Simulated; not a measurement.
# Fe4Sc12C16, PBE: a self-consistent calculation at fixed positions

Program: an electronic-structure code (development build), plane waves with its own PAW datasets. The cell is strained, with displaced atoms. It was generated, and needn't be a real material.

## Input

Lengths are in Å, energies in eV and positions fractional. Keys for the starting density, mixing and convergence are left out.

```yaml
crystal:
  lattice:
    - [-0.144236, 8.952911, 0.033521]
    - [6.633749, -0.110895, 0.098695]
    - [1.533788, 2.18737, -6.10477]
  atoms:
    - { symbol: Fe, position: [0.000587, 0.24608, 0.000636] }
    - { symbol: Fe, position: [0.999154, 0.747581, 0.002006] }
    - { symbol: Fe, position: [0.500307, 0.254738, 0.001336] }
    - { symbol: Fe, position: [0.499818, 0.754017, 0.999946] }
    - { symbol: Sc, position: [0.250238, 0.997746, 0.002438] }
    - { symbol: Sc, position: [0.249672, 0.502082, 0.002686] }
    - { symbol: Sc, position: [0.748108, 0.999701, 0.000509] }
    - { symbol: Sc, position: [0.749925, 0.499822, 0.997037] }
    - { symbol: Sc, position: [0.405394, 0.404115, 0.379484] }
    - { symbol: Sc, position: [0.404672, 0.90091, 0.380928] }
    - { symbol: Sc, position: [0.907741, 0.402824, 0.374713] }
    - { symbol: Sc, position: [0.904631, 0.902216, 0.381916] }
    - { symbol: Sc, position: [0.094018, 0.091857, 0.620317] }
    - { symbol: Sc, position: [0.096339, 0.595961, 0.618775] }
    - { symbol: Sc, position: [0.596476, 0.092486, 0.623319] }
    - { symbol: Sc, position: [0.595121, 0.595907, 0.622118] }
    - { symbol: C, position: [0.229338, 0.312115, 0.749208] }
    - { symbol: C, position: [0.232706, 0.81106, 0.746903] }
    - { symbol: C, position: [0.730222, 0.312883, 0.746086] }
    - { symbol: C, position: [0.730131, 0.812049, 0.750266] }
    - { symbol: C, position: [0.397203, 0.312996, 0.747158] }
    - { symbol: C, position: [0.39676, 0.814246, 0.747866] }
    - { symbol: C, position: [0.893672, 0.31426, 0.753656] }
    - { symbol: C, position: [0.895946, 0.813494, 0.748733] }
    - { symbol: C, position: [0.269146, 0.188746, 0.251577] }
    - { symbol: C, position: [0.270291, 0.689601, 0.248969] }
    - { symbol: C, position: [0.769677, 0.184363, 0.254873] }
    - { symbol: C, position: [0.769894, 0.686617, 0.250158] }
    - { symbol: C, position: [0.102501, 0.190616, 0.25069] }
    - { symbol: C, position: [0.101574, 0.685928, 0.252568] }
    - { symbol: C, position: [0.602838, 0.189431, 0.252852] }
    - { symbol: C, position: [0.606073, 0.691288, 0.249909] }
kpoints:
  mp_grid: { grid: [2, 3, 3], shift: [0.0, 0.5, 0.5] }
magnetization:
  spin_polarized: false
scf:
  occupations: { method: fermi_dirac }
  lower_state_search: "off"
hamiltonian:
  pseudopotentials: { kind: paw }
  xc: pbe
basis:
  ecutwfc: 420
```

## Result

- Free energy: -47580.1194 eV per cell, -1486.8787 eV per atom (its zero depends on the PAW datasets)
- Energy extrapolated to zero smearing: -47579.8843 eV per cell
- Valence electrons: 260
- k-points at the start of the run: 10
- Spin: not polarised

Electrons near each atom are the smooth valence density's integral over a sphere (radii in Å: Fe 1.40, Sc 1.40, C 1.06). The spheres may overlap, only waves up to 11 Å⁻¹ are summed, and the values aren't ionic charges.

| Atom | Electrons |
|---|---|
| Fe 1 | 16.07 |
| Fe 2 | 16.06 |
| Fe 3 | 16.06 |
| Fe 4 | 16.08 |
| Sc 5 | 9.97 |
| Sc 6 | 9.99 |
| Sc 7 | 9.99 |
| Sc 8 | 9.99 |
| Sc 9 | 9.85 |
| Sc 10 | 9.86 |
| Sc 11 | 9.87 |
| Sc 12 | 9.86 |
| Sc 13 | 9.84 |
| Sc 14 | 9.85 |
| Sc 15 | 9.86 |
| Sc 16 | 9.85 |
| C 17 | 4.01 |
| C 18 | 4.06 |
| C 19 | 4.05 |
| C 20 | 4.06 |
| C 21 | 4.01 |
| C 22 | 4.07 |
| C 23 | 4.04 |
| C 24 | 4.05 |
| C 25 | 4.03 |
| C 26 | 4.04 |
| C 27 | 4.02 |
| C 28 | 4.06 |
| C 29 | 4.04 |
| C 30 | 4.03 |
| C 31 | 4.01 |
| C 32 | 4.06 |

Long-wave Fourier components of the smooth valence density, as its integral over the cell times exp(-iG·r), in electrons:

| h k l | d, Å | Re | Im |
|---|---|---|---|
| 1 0 0 | 8.430 | -0.02 | 0.15 |
| 0 1 0 | 6.448 | 0.17 | 0.84 |
| 0 0 1 | 6.136 | 41.3 | -0.46 |
| 1 0 1 | 6.013 | -0.79 | -0.36 |
| 1 -1 0 | 5.413 | -0.18 | 0.52 |
| 0 1 1 | 5.078 | -0.54 | 0.16 |
| 1 1 0 | 4.872 | 0.22 | 0.10 |
| 1 1 1 | 4.774 | 0.12 | -0.03 |
| 1 0 -1 | 4.319 | 0.41 | 0.88 |
| 2 0 0 | 4.215 | 28.0 | -0.26 |
| 2 0 1 | 4.193 | 28.1 | -0.65 |
| 1 -1 -1 | 4.021 | -0.25 | -0.29 |
| 0 1 -1 | 4.002 | -0.01 | -0.58 |
| 2 -1 0 | 3.718 | 0.27 | 0.21 |

This state isn't known to be the ground state.
